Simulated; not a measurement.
# TmS2Na, PBE: a self-consistent calculation at fixed positions

Program: an electronic-structure code (development build), plane waves with its own PAW datasets. The cell is strained, with displaced atoms. It was generated, and needn't be a real material.

## Input

Lengths are in Å, energies in eV and positions fractional. Keys for the starting density, mixing and convergence are left out.

```yaml
crystal:
  lattice:
    - [3.904923, 0.006883, -0.005209]
    - [-1.946501, 3.423461, -0.029366]
    - [-1.959239, 1.076739, 6.565406]
  atoms:
    - { symbol: Tm, position: [0.018938, 0.946361, 0.03268] }
    - { symbol: S, position: [0.303104, 0.753652, 0.786982] }
    - { symbol: S, position: [0.790358, 0.335909, 0.24138] }
    - { symbol: Na, position: [0.557674, 0.525902, 0.508798] }
kpoints:
  mp_grid: { grid: [5, 5, 3], shift: [0.5, 0.5, 0.0] }
magnetization:
  spin_polarized: false
scf:
  occupations: { method: fermi_dirac }
  lower_state_search: "off"
hamiltonian:
  pseudopotentials: { kind: paw }
  xc: pbe
basis:
  ecutwfc: 420
```

## Result

- Free energy: -16207.7890 eV per cell, -4051.9472 eV per atom (its zero depends on the PAW datasets)
- Energy extrapolated to zero smearing: -16207.5805 eV per cell
- Valence electrons: 44
- k-points at the start of the run: 38
- Spin: not polarised

Electrons near each atom are the smooth valence density's integral over a sphere (radii in Å: Tm 1.40, S 1.32, Na 1.40). The spheres may overlap, only waves up to 11 Å⁻¹ are summed, and the values aren't ionic charges.

| Atom | Electrons |
|---|---|
| Tm 1 | 20.96 |
| S 2 | 5.33 |
| S 3 | 5.49 |
| Na 4 | 8.30 |

Long-wave Fourier components of the smooth valence density, as its integral over the cell times exp(-iG·r), in electrons:

| h k l | d, Å | Re | Im |
|---|---|---|---|
| 0 0 1 | 6.573 | 13.6 | -3.88 |
| 0 1 0 | 3.387 | 7.28 | 7.15 |
| 1 0 0 | 3.342 | 9.80 | 0.60 |
| 1 -1 -1 | 3.335 | 10.2 | -3.09 |
| 0 0 2 | 3.286 | 16.1 | -6.32 |
| 1 0 -1 | 3.224 | 16.9 | 0.58 |
| 0 1 1 | 3.218 | 17.3 | 2.89 |
| 1 -1 0 | 3.211 | 15.6 | -8.51 |
| 0 1 -1 | 2.839 | 23.8 | 6.25 |
| 1 -1 -2 | 2.783 | 26.0 | -0.46 |
| 1 0 1 | 2.783 | 24.4 | -9.12 |
| 1 0 -2 | 2.589 | 6.67 | 5.79 |
| 1 -1 1 | 2.579 | 3.54 | -7.05 |
| 0 1 2 | 2.563 | 8.13 | 0.75 |

This state isn't known to be the ground state.
